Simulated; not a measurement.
# F3Hf, r2SCAN: a self-consistent calculation at fixed positions

Program: an electronic-structure code (development build), plane waves with its own PAW datasets. The system is an isolated atom, molecule or cluster in a periodic box.

## Input

Lengths are in Å, energies in eV and positions fractional. Keys for the starting density, mixing and convergence are left out.

```yaml
crystal:
  lattice:
    - [11.086634, 0.0, 0.0]
    - [0.0, 10.69247, 0.0]
    - [0.0, 0.0, 11.711025]
  atoms:
    - { symbol: F, position: [0.474018909, 0.419067794, 0.383261632], spin: 0.25 }
    - { symbol: Hf, position: [0.405850727, 0.562405083, 0.476888545], spin: 0.25 }
    - { symbol: F, position: [0.594149273, 0.580932206, 0.484900703], spin: 0.25 }
    - { symbol: F, position: [0.413810217, 0.460362359, 0.616738368], spin: 0.25 }
kpoints:
  mp_grid: { grid: [1, 1, 1], shift: [0.0, 0.0, 0.0] }
magnetization:
  spin_polarized: true
scf:
  occupations: { method: gaussian, width: 0.0397 }
hamiltonian:
  pseudopotentials: { kind: paw }
  xc: r2scan
basis:
  ecutwfc: 500
```

## Result

- Free energy: -18162.9345 eV per cell, -4540.7336 eV per atom (its zero depends on the PAW datasets)
- Energy extrapolated to zero smearing: -18162.9345 eV per cell
- Valence electrons: 47
- k-points at the start of the run: 1
- Spin: collinear
- Total spin moment of the cell: about 1.0 μB

Electrons near each atom are the smooth valence density's integral over a sphere (radii in Å: F 0.96, Hf 1.40). The spheres may overlap, only waves up to 11 Å⁻¹ are summed, and the values aren't ionic charges. The spin moments are the program's own, from other spheres that don't overlap.

| Atom | Electrons | Spin moment, μB |
|---|---|---|
| F 1 | 6.68 | 0.01 |
| Hf 2 | 23.80 | 0.09 |
| F 3 | 6.66 | 0.01 |
| F 4 | 6.70 | 0.00 |

Long-wave Fourier components of the smooth valence density, as its integral over the cell times exp(-iG·r), in electrons:

| h k l | d, Å | Re | Im |
|---|---|---|---|
| 0 0 1 | 11.711 | -41.9 | -4.27 |
| 1 0 0 | 11.087 | -39.1 | -14.4 |
| 0 1 0 | 10.693 | -41.6 | 7.56 |
| 1 0 1 | 8.051 | 34.7 | 16.6 |
| 1 0 -1 | 8.051 | 34.6 | 8.63 |
| 0 1 1 | 7.896 | 37.6 | -5.26 |
| 0 1 -1 | 7.896 | 36.5 | -11.8 |
| 1 1 0 | 7.696 | 36.5 | 7.71 |
| 1 -1 0 | 7.696 | 33.0 | 18.4 |
| 1 1 1 | 6.432 | -33.1 | -9.08 |
| 1 1 -1 | 6.432 | -32.4 | -1.20 |
| 1 -1 1 | 6.432 | -29.0 | -20.2 |
| 1 -1 -1 | 6.432 | -28.6 | -15.5 |
| 0 0 2 | 5.856 | 29.5 | 7.79 |

This state isn't known to be the ground state.
